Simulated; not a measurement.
# Ti2C2, PBE: a self-consistent calculation at fixed positions

Program: an electronic-structure code (development build), plane waves with its own PAW datasets. The cell is disordered. It was generated, and needn't be a real material.

## Input

Lengths are in Å, energies in eV and positions fractional. Keys for the starting density, mixing and convergence are left out.

```yaml
crystal:
  lattice:
    - [3.928636, 0.703648, -0.988305]
    - [0.252215, 3.441191, 0.463997]
    - [0.33212, 0.391982, 3.423438]
  atoms:
    - { symbol: Ti, position: [0.27309, 0.424719, 0.618971] }
    - { symbol: Ti, position: [0.726458, 0.721266, 0.020982] }
    - { symbol: C, position: [0.794166, 0.142814, 0.476542] }
    - { symbol: C, position: [0.191853, 0.996113, 0.149064] }
kpoints:
  mp_grid: { grid: [5, 6, 6], shift: [0.0, 0.5, 0.5] }
magnetization:
  spin_polarized: false
scf:
  occupations: { method: fermi_dirac }
  lower_state_search: "off"
hamiltonian:
  pseudopotentials: { kind: paw }
  xc: pbe
basis:
  ecutwfc: 420
```

## Result

- Free energy: -5499.4429 eV per cell, -1374.8607 eV per atom (its zero depends on the PAW datasets)
- Energy extrapolated to zero smearing: -5499.4083 eV per cell
- Valence electrons: 32
- k-points at the start of the run: 90
- Spin: not polarised

Electrons near each atom are the smooth valence density's integral over a sphere (radii in Å: Ti 1.40, C 1.06). The spheres may overlap, only waves up to 11 Å⁻¹ are summed, and the values aren't ionic charges.

| Atom | Electrons |
|---|---|
| Ti 1 | 11.19 |
| Ti 2 | 11.22 |
| C 3 | 3.60 |
| C 4 | 3.60 |

Long-wave Fourier components of the smooth valence density, as its integral over the cell times exp(-iG·r), in electrons:

| h k l | d, Å | Re | Im |
|---|---|---|---|
| 1 0 0 | 3.951 | -0.72 | 0.08 |
| 0 0 1 | 3.291 | 1.00 | 1.83 |
| 0 1 0 | 3.265 | -4.13 | 2.16 |
| 1 1 0 | 2.894 | -6.14 | 3.25 |
| 1 0 -1 | 2.802 | -4.58 | 9.70 |
| 0 1 1 | 2.742 | 6.07 | 4.80 |
| 1 0 1 | 2.323 | 3.30 | 6.37 |
| 1 1 1 | 2.309 | -10.2 | -8.59 |
| 1 -1 0 | 2.257 | 8.27 | 4.08 |
| 1 -1 -1 | 2.200 | 8.28 | -6.66 |
| 1 1 -1 | 2.059 | -0.08 | -5.15 |
| 0 1 -1 | 2.045 | 0.25 | 11.1 |
| 2 0 0 | 1.976 | -10.9 | -0.19 |
| 2 1 0 | 1.913 | 5.58 | -2.85 |

This state isn't known to be the ground state.
